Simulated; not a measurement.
# TeZn, PBE: a self-consistent calculation at fixed positions

Program: an electronic-structure code (development build), plane waves with its own PAW datasets. The cell matches entry 1540103 of the Crystallography Open Database, at 1.024 times its volume per atom.

## Input

Lengths are in Å, energies in eV and positions fractional. Keys for the starting density, mixing and convergence are left out.

```yaml
crystal:
  lattice:
    - [0.0, 3.07531567, 3.07531567]
    - [3.07531567, 0.0, 3.07531567]
    - [3.07531567, 3.07531567, 0.0]
  atoms:
    - { symbol: Te, position: [0.0, 0.0, 0.0] }
    - { symbol: Zn, position: [0.5, 0.5, 0.5] }
kpoints:
  mp_grid: { grid: [5, 5, 5], shift: [0.0, 0.0, 0.0] }
magnetization:
  spin_polarized: false
scf:
  occupations: { method: fermi_dirac, width: 0.0274 }
  lower_state_search: "off"
hamiltonian:
  pseudopotentials: { kind: paw }
  xc: pbe
basis:
  ecutwfc: 420
```

## Result

- Free energy: -10299.0591 eV per cell, -5149.5295 eV per atom (its zero depends on the PAW datasets)
- Energy extrapolated to zero smearing: -10299.0561 eV per cell
- Valence electrons: 28
- k-points at the start of the run: 10
- Spin: not polarised

Electrons near each atom are the smooth valence density's integral over a sphere (radii in Å: Te 1.40, Zn 1.40). The spheres may overlap, only waves up to 11 Å⁻¹ are summed, and the values aren't ionic charges.

| Atom | Electrons |
|---|---|
| Te 1 | 13.94 |
| Zn 2 | 10.81 |

Long-wave Fourier components of the smooth valence density, as the integral over the cell of the density times exp(-iG·r), in electrons:

| h k l | d, Å | Re | Im |
|---|---|---|---|
| 0 0 1 | 3.551 | 1.61 | 0.00 |
| 0 1 0 | 3.551 | 1.61 | 0.00 |
| 1 0 0 | 3.551 | 1.61 | 0.00 |
| 1 1 1 | 3.551 | 1.61 | 0.00 |
| 0 1 1 | 3.075 | 18.0 | 0.00 |
| 1 0 1 | 3.075 | 18.0 | 0.00 |
| 1 1 0 | 3.075 | 18.0 | 0.00 |
| 0 1 -1 | 2.175 | 13.5 | 0.00 |
| 1 0 -1 | 2.175 | 13.5 | 0.00 |
| 1 1 2 | 2.175 | 13.5 | 0.00 |
| 1 -1 0 | 2.175 | 13.5 | 0.00 |
| 1 2 1 | 2.175 | 13.5 | 0.00 |
| 2 1 1 | 2.175 | 13.5 | 0.00 |
| 0 1 2 | 1.855 | -0.65 | 0.00 |

This state isn't known to be the ground state.
